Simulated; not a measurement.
# SrF6Cr, PBE +U: a self-consistent calculation at fixed positions

Program: an electronic-structure code (development build), plane waves with its own PAW datasets. The cell is strained, with displaced atoms. It was generated, and needn't be a real material.

## Input

Lengths are in Å, energies in eV and positions fractional. Keys for the starting density, mixing and convergence are left out.

```yaml
crystal:
  lattice:
    - [3.697193, 2.065063, 2.191342]
    - [-3.828205, 2.117481, 2.34788]
    - [-0.02011, -4.172769, 2.260843]
  atoms:
    - { symbol: Sr, position: [0.508645, 0.523089, 0.522241] }
    - { symbol: F, position: [0.261695, 0.879223, 0.258169] }
    - { symbol: F, position: [0.26145, 0.254009, 0.898232] }
    - { symbol: F, position: [0.878804, 0.264862, 0.27034] }
    - { symbol: F, position: [0.738626, 0.121623, 0.738916] }
    - { symbol: F, position: [0.113528, 0.722898, 0.736474] }
    - { symbol: F, position: [0.762123, 0.760382, 0.115614] }
    - { symbol: Cr, position: [0.014659, 0.998132, 0.976098] }
kpoints:
  mp_grid: { grid: [4, 4, 4], shift: [0.0, 0.0, 0.5] }
magnetization:
  spin_polarized: true
scf:
  occupations: { method: gaussian, width: 0.0922 }
hamiltonian:
  pseudopotentials: { kind: paw }
  xc: pbe
  hubbard:
    projectors: all-electron-ortho-atomic
    sites: [{ species: Cr, l: d, u_eff: 5.22 }]
basis:
  ecutwfc: 420
```

## Result

- Free energy: -11774.3349 eV per cell, -1471.7919 eV per atom (its zero depends on the PAW datasets)
- Energy extrapolated to zero smearing: -11774.3349 eV per cell
- Valence electrons: 66
- k-points at the start of the run: 32
- Spin: collinear
- Total spin moment of the cell: about 2.0 μB

Electrons near each atom are the smooth valence density's integral over a sphere (radii in Å: Sr 1.40, F 0.96, Cr 1.40). The spheres may overlap, only waves up to 11 Å⁻¹ are summed, and the values aren't ionic charges. The spin moments are the program's own, from other spheres that don't overlap.

| Atom | Electrons | Spin moment, μB |
|---|---|---|
| Sr 1 | 7.89 | 0.00 |
| F 2 | 6.71 | -0.02 |
| F 3 | 6.79 | -0.01 |
| F 4 | 6.67 | -0.03 |
| F 5 | 6.72 | -0.01 |
| F 6 | 6.73 | 0.00 |
| F 7 | 6.74 | -0.02 |
| Cr 8 | 15.28 | 1.57 |

Eigenvalues of the Hubbard occupation matrices (spin up; spin down):

- Cr 8 3d: 0.30 0.34 0.37 0.97 0.98; 0.12 0.14 0.18 0.26 0.30

Long-wave Fourier components of the smooth valence density, as its integral over the cell times exp(-iG·r), in electrons:

| h k l | d, Å | Re | Im |
|---|---|---|---|
| 0 1 0 | 4.785 | 12.4 | 1.02 |
| 0 0 1 | 4.600 | 12.1 | 2.07 |
| 1 0 0 | 4.582 | 13.0 | -0.35 |
| 1 -1 0 | 3.760 | 9.63 | -0.74 |
| 0 1 -1 | 3.673 | 11.5 | -0.55 |
| 1 0 -1 | 3.629 | 10.8 | -2.17 |
| 0 1 1 | 3.047 | 17.0 | -0.59 |
| 1 1 0 | 2.990 | 15.9 | -0.02 |
| 1 0 1 | 2.964 | 15.9 | -1.22 |
| 1 -1 -1 | 2.938 | 14.2 | -3.33 |
| 1 -1 1 | 2.885 | 13.9 | -0.29 |
| 1 1 -1 | 2.847 | 11.7 | -0.54 |
| 0 2 0 | 2.393 | -7.03 | -0.65 |
| 1 -2 0 | 2.349 | -9.59 | -1.42 |

This state isn't known to be the ground state.
